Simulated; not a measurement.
# Na5SCoO2, a composed functional: a self-consistent calculation at fixed positions

Program: an electronic-structure code (development build), plane waves with its own PAW datasets. The cell is a slab in vacuum. It was generated, and needn't be a real material.

## Input

Lengths are in Å, energies in eV and positions fractional. Keys for the starting density, mixing and convergence are left out.

```yaml
crystal:
  lattice:
    - [4.592732, 0.0, 0.0]
    - [-0.281475, 9.227817, 0.0]
    - [0.0, 0.0, 20.0347897]
  atoms:
    - { symbol: Na, position: [0.006654, 0.533334, 0.424262] }
    - { symbol: S, position: [0.509722, 0.661121, 0.52152436] }
    - { symbol: Na, position: [0.504184, 0.3516, 0.47069255] }
    - { symbol: Na, position: [0.052501, 0.480525, 0.57226904] }
    - { symbol: Na, position: [0.523587, 0.972494, 0.575738] }
    - { symbol: Na, position: [0.006055, 0.838461, 0.4735322] }
    - { symbol: Co, position: [0.021582, 0.152094, 0.5238862] }
    - { symbol: O, position: [0.007244, 0.325042, 0.47974314] }
    - { symbol: O, position: [0.054408, 0.996892, 0.56728397] }
kpoints:
  mp_grid: { grid: [4, 2, 1], shift: [0.5, 0.0, 0.0] }
magnetization:
  spin_polarized: false
scf:
  occupations: { method: fermi_dirac }
  lower_state_search: "off"
hamiltonian:
  pseudopotentials: { kind: paw }
  xc: { exchange: slater, correlation: lda }
efield:
  axis: 3
  dipole_correction: true
basis:
  ecutwfc: 420
```

## Result

- Free energy: -14376.6321 eV per cell, -1597.4036 eV per atom (its zero depends on the PAW datasets)
- Energy extrapolated to zero smearing: -14376.4554 eV per cell
- Valence electrons: 80
- k-points at the start of the run: 4
- Spin: not polarised

Electrons near each atom are the smooth valence density's integral over a sphere (radii in Å: Na 1.40, S 1.32, Co 1.39, O 0.95). The spheres may overlap, only waves up to 11 Å⁻¹ are summed, and the values aren't ionic charges.

| Atom | Electrons |
|---|---|
| Na 1 | 8.30 |
| S 2 | 5.14 |
| Na 3 | 8.36 |
| Na 4 | 8.25 |
| Na 5 | 8.33 |
| Na 6 | 8.26 |
| Co 7 | 17.39 |
| O 8 | 5.59 |
| O 9 | 5.62 |

Long-wave Fourier components of the smooth valence density, as its integral over the cell times exp(-iG·r), in electrons:

| h k l | d, Å | Re | Im |
|---|---|---|---|
| 0 0 1 | 20.035 | -75.4 | 5.87 |
| 0 0 2 | 10.017 | 62.7 | -10.3 |
| 0 1 0 | 9.228 | 0.83 | -11.2 |
| 0 1 1 | 8.382 | 0.01 | 19.2 |
| 0 1 -1 | 8.382 | -2.21 | 3.36 |
| 0 1 2 | 6.787 | -0.27 | -25.5 |
| 0 1 -2 | 6.787 | 3.87 | 2.71 |
| 0 0 3 | 6.678 | -44.9 | 12.3 |
| 0 1 3 | 5.410 | 0.12 | 28.7 |
| 0 1 -3 | 5.410 | -5.55 | -6.02 |
| 0 0 4 | 5.009 | 25.9 | -11.3 |
| 0 2 0 | 4.614 | 11.1 | 1.99 |
| 1 0 0 | 4.591 | 28.0 | -5.56 |
| 0 2 1 | 4.496 | -6.43 | 3.98 |

This state isn't known to be the ground state.
